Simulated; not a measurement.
# Nb4Hf6Ga6, PBE: a self-consistent calculation at fixed positions

Program: an electronic-structure code (development build), plane waves with its own PAW datasets. The cell is strained, with displaced atoms. It was generated, and needn't be a real material.

## Input

Lengths are in Å, energies in eV and positions fractional. Keys for the starting density, mixing and convergence are left out.

```yaml
crystal:
  lattice:
    - [4.112519, 6.70773, -0.111802]
    - [-3.984581, 6.633864, 0.001813]
    - [-0.078545, -0.043901, 5.459933]
  atoms:
    - { symbol: Nb, position: [0.342548, 0.330305, 0.99313] }
    - { symbol: Nb, position: [0.663264, 0.666536, 0.498553] }
    - { symbol: Nb, position: [0.65513, 0.673069, 0.001847] }
    - { symbol: Nb, position: [0.333809, 0.3454, 0.49473] }
    - { symbol: Hf, position: [0.247615, 0.754982, 0.252129] }
    - { symbol: Hf, position: [0.245774, 0.001609, 0.743087] }
    - { symbol: Hf, position: [0.995789, 0.242662, 0.254126] }
    - { symbol: Hf, position: [0.759067, 0.238221, 0.740799] }
    - { symbol: Hf, position: [0.757204, 0.002871, 0.253939] }
    - { symbol: Hf, position: [0.000934, 0.751519, 0.747473] }
    - { symbol: Ga, position: [0.608648, 0.393542, 0.251475] }
    - { symbol: Ga, position: [0.605482, 0.988983, 0.749371] }
    - { symbol: Ga, position: [0.994759, 0.607415, 0.252562] }
    - { symbol: Ga, position: [0.388312, 0.615453, 0.755413] }
    - { symbol: Ga, position: [0.38277, 0.000398, 0.244572] }
    - { symbol: Ga, position: [0.999254, 0.387002, 0.751023] }
kpoints:
  mp_grid: { grid: [3, 3, 4], shift: [0.5, 0.5, 0.5] }
magnetization:
  spin_polarized: false
scf:
  occupations: { method: fermi_dirac }
  lower_state_search: "off"
hamiltonian:
  pseudopotentials: { kind: paw }
  xc: pbe
basis:
  ecutwfc: 420
```

## Result

- Free energy: -135242.0677 eV per cell, -8452.6292 eV per atom (its zero depends on the PAW datasets)
- Energy extrapolated to zero smearing: -135241.9196 eV per cell
- Valence electrons: 286
- k-points at the start of the run: 18
- Spin: not polarised

Electrons near each atom are the smooth valence density's integral over a sphere (radii in Å: Nb 1.40, Hf 1.40, Ga 1.40). The spheres may overlap, only waves up to 11 Å⁻¹ are summed, and the values aren't ionic charges.

| Atom | Electrons |
|---|---|
| Nb 1 | 11.37 |
| Nb 2 | 11.41 |
| Nb 3 | 11.43 |
| Nb 4 | 11.36 |
| Hf 5 | 23.98 |
| Hf 6 | 23.95 |
| Hf 7 | 23.91 |
| Hf 8 | 23.95 |
| Hf 9 | 23.90 |
| Hf 10 | 23.88 |
| Ga 11 | 12.53 |
| Ga 12 | 12.49 |
| Ga 13 | 12.43 |
| Ga 14 | 12.53 |
| Ga 15 | 12.48 |
| Ga 16 | 12.44 |

Long-wave Fourier components of the smooth valence density, as its integral over the cell times exp(-iG·r), in electrons:

| h k l | d, Å | Re | Im |
|---|---|---|---|
| 1 0 0 | 6.976 | 13.9 | -0.17 |
| 0 1 0 | 6.864 | 15.6 | 0.98 |
| 1 1 0 | 6.669 | 17.0 | -2.10 |
| 0 0 1 | 5.458 | -3.60 | -0.16 |
| 1 0 -1 | 4.368 | -3.51 | -1.29 |
| 0 1 1 | 4.305 | -1.06 | 1.84 |
| 1 1 -1 | 4.257 | -1.15 | 2.59 |
| 0 1 -1 | 4.239 | 0.54 | 0.22 |
| 1 0 1 | 4.232 | -1.25 | -0.95 |
| 1 1 1 | 4.191 | -2.26 | -2.67 |
| 1 -1 0 | 4.047 | -31.1 | 2.97 |
| 2 1 0 | 3.928 | -30.3 | 0.82 |
| 1 2 0 | 3.867 | -29.2 | -4.06 |
| 2 0 0 | 3.488 | -24.9 | 3.93 |

This state isn't known to be the ground state.
